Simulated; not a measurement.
# Ga2Pr6, PBE +U: a self-consistent calculation at fixed positions

Program: an electronic-structure code (development build), plane waves with its own PAW datasets. The cell matches entry 1523113 of the Crystallography Open Database, at 1.044 times its volume per atom.

## Input

Lengths are in Å, energies in eV and positions fractional. Keys for the starting density, mixing and convergence are left out.

```yaml
crystal:
  lattice:
    - [5.5903997, 0.0, 0.0]
    - [0.0, 5.5903997, 0.0]
    - [0.0, 0.0, 11.18079941]
  atoms:
    - { symbol: Ga, position: [0.0, 0.0, 0.0] }
    - { symbol: Ga, position: [0.0, 0.0, 0.5] }
    - { symbol: Pr, position: [0.0, 0.5, 0.25], spin: 2.0 }
    - { symbol: Pr, position: [0.0, 0.5, 0.75], spin: 2.0 }
    - { symbol: Pr, position: [0.5, 0.0, 0.25], spin: 2.0 }
    - { symbol: Pr, position: [0.5, 0.0, 0.75], spin: 2.0 }
    - { symbol: Pr, position: [0.5, 0.5, 0.0], spin: 2.0 }
    - { symbol: Pr, position: [0.5, 0.5, 0.5], spin: 2.0 }
kpoints:
  mp_grid: { grid: [3, 3, 2], shift: [0.0, 0.0, 0.5] }
magnetization:
  spin_polarized: true
scf:
  occupations: { method: fermi_dirac }
hamiltonian:
  pseudopotentials: { kind: paw }
  xc: pbe
  hubbard: { projectors: atomic, sites: [{ species: Pr, l: f, u_eff: 6.52 }] }
basis:
  ecutwfc: 420
```

## Result

- Free energy: -49167.5290 eV per cell, -6145.9411 eV per atom (its zero depends on the PAW datasets)
- Energy extrapolated to zero smearing: -49167.3508 eV per cell
- Valence electrons: 104
- k-points at the start of the run: 9 (the crystal's symmetry wasn't imposed)
- Spin: collinear
- Total spin moment of the cell: about 15.8 μB

Electrons near each atom are the smooth valence density's integral over a sphere (radii in Å: Ga 1.40, Pr 1.40). The spheres may overlap, only waves up to 11 Å⁻¹ are summed, and the values aren't ionic charges. The spin moments are the program's own, from other spheres that don't overlap.

| Atom | Electrons | Spin moment, μB |
|---|---|---|
| Ga 1 | 11.55 | -0.05 |
| Ga 2 | 11.55 | -0.05 |
| Pr 3 | 10.23 | 2.43 |
| Pr 4 | 10.23 | 2.43 |
| Pr 5 | 10.23 | 2.44 |
| Pr 6 | 10.23 | 2.44 |
| Pr 7 | 10.24 | 2.42 |
| Pr 8 | 10.24 | 2.42 |

Long-wave Fourier components of the smooth valence density, as its integral over the cell times exp(-iG·r), in electrons:

| h k l | d, Å | Re | Im |
|---|---|---|---|
| 0 0 2 | 5.590 | 3.52 | 0.00 |
| 0 1 0 | 5.590 | 3.55 | 0.00 |
| 1 0 0 | 5.590 | 3.56 | 0.00 |
| 0 1 2 | 3.953 | 5.74 | 0.00 |
| 0 1 -2 | 3.953 | 5.74 | 0.00 |
| 1 0 2 | 3.953 | 5.74 | 0.00 |
| 1 0 -2 | 3.953 | 5.75 | 0.00 |
| 1 1 0 | 3.953 | 5.77 | 0.00 |
| 1 -1 0 | 3.953 | 5.77 | 0.00 |
| 1 1 2 | 3.228 | 55.0 | 0.00 |
| 1 1 -2 | 3.228 | 55.0 | 0.00 |
| 1 -1 2 | 3.228 | 54.9 | 0.00 |
| 1 -1 -2 | 3.228 | 54.9 | 0.00 |
| 0 0 4 | 2.795 | 47.2 | 0.00 |

This state isn't known to be the ground state. An open f shell has many self-consistent states, and a run often ends in a higher one.
